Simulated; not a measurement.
# Tl4I4Se4, r2SCAN: a self-consistent calculation at fixed positions

Program: an electronic-structure code (development build), plane waves with its own PAW datasets. The cell is a known structure type with other elements put in, at an estimated volume. It was generated, and needn't be a real material.

## Input

Lengths are in Å, energies in eV and positions fractional. Keys for the starting density, mixing and convergence are left out.

```yaml
crystal:
  lattice:
    - [8.521646, 0.0, 0.0]
    - [0.0, 4.135546, 0.0]
    - [0.0, 0.0, 10.361158]
  atoms:
    - { symbol: Tl, position: [0.87147, 0.25, 0.37255] }
    - { symbol: Tl, position: [0.62853, 0.75, 0.87255] }
    - { symbol: Tl, position: [0.37147, 0.25, 0.12745] }
    - { symbol: Tl, position: [0.12853, 0.75, 0.62745] }
    - { symbol: I, position: [0.01489, 0.75, 0.17185] }
    - { symbol: I, position: [0.48511, 0.25, 0.67185] }
    - { symbol: I, position: [0.51489, 0.75, 0.32815] }
    - { symbol: I, position: [0.98511, 0.25, 0.82815] }
    - { symbol: Se, position: [0.1694, 0.25, 0.4485] }
    - { symbol: Se, position: [0.3306, 0.75, 0.9485] }
    - { symbol: Se, position: [0.6694, 0.25, 0.0515] }
    - { symbol: Se, position: [0.8306, 0.75, 0.5515] }
kpoints:
  mp_grid: { grid: [2, 4, 2], shift: [0.0, 0.0, 0.0] }
magnetization:
  spin_polarized: false
scf:
  occupations: { method: methfessel_paxton, width: 0.013 }
  lower_state_search: "off"
hamiltonian:
  pseudopotentials: { kind: paw }
  xc: r2scan
basis:
  ecutwfc: 500
```

## Result

- Free energy: -97858.8093 eV per cell, -8154.9008 eV per atom (its zero depends on the PAW datasets)
- Energy extrapolated to zero smearing: -97858.8094 eV per cell
- Valence electrons: 184
- k-points at the start of the run: 12
- Spin: not polarised

Electrons near each atom are the smooth valence density's integral over a sphere (radii in Å: Tl 1.40, I 1.40, Se 1.40). The spheres may overlap, only waves up to 11 Å⁻¹ are summed, and the values aren't ionic charges.

| Atom | Electrons |
|---|---|
| Tl 1 | 11.19 |
| Tl 2 | 11.19 |
| Tl 3 | 11.19 |
| Tl 4 | 11.19 |
| I 5 | 15.04 |
| I 6 | 15.04 |
| I 7 | 15.04 |
| I 8 | 15.04 |
| Se 9 | 14.94 |
| Se 10 | 14.94 |
| Se 11 | 14.94 |
| Se 12 | 14.94 |

Long-wave Fourier components of the smooth valence density, as its integral over the cell times exp(-iG·r), in electrons:

| h k l | d, Å | Re | Im |
|---|---|---|---|
| 1 0 1 | 6.582 | -20.0 | 0.00 |
| 1 0 -1 | 6.582 | -20.0 | 0.00 |
| 0 0 2 | 5.181 | 12.0 | 0.00 |
| 1 0 2 | 4.427 | -3.17 | 0.00 |
| 1 0 -2 | 4.427 | 3.17 | 0.00 |
| 2 0 0 | 4.261 | 21.4 | 0.00 |
| 2 0 1 | 3.941 | 3.33 | 0.00 |
| 2 0 -1 | 3.941 | -3.33 | 0.00 |
| 0 1 1 | 3.841 | 2.45 | 0.00 |
| 0 1 -1 | 3.841 | -2.45 | 0.00 |
| 1 1 1 | 3.502 | 25.5 | 0.00 |
| 1 1 -1 | 3.502 | 25.5 | 0.00 |
| 1 -1 1 | 3.502 | -25.5 | 0.00 |
| 1 -1 -1 | 3.502 | -25.5 | 0.00 |

This state isn't known to be the ground state.
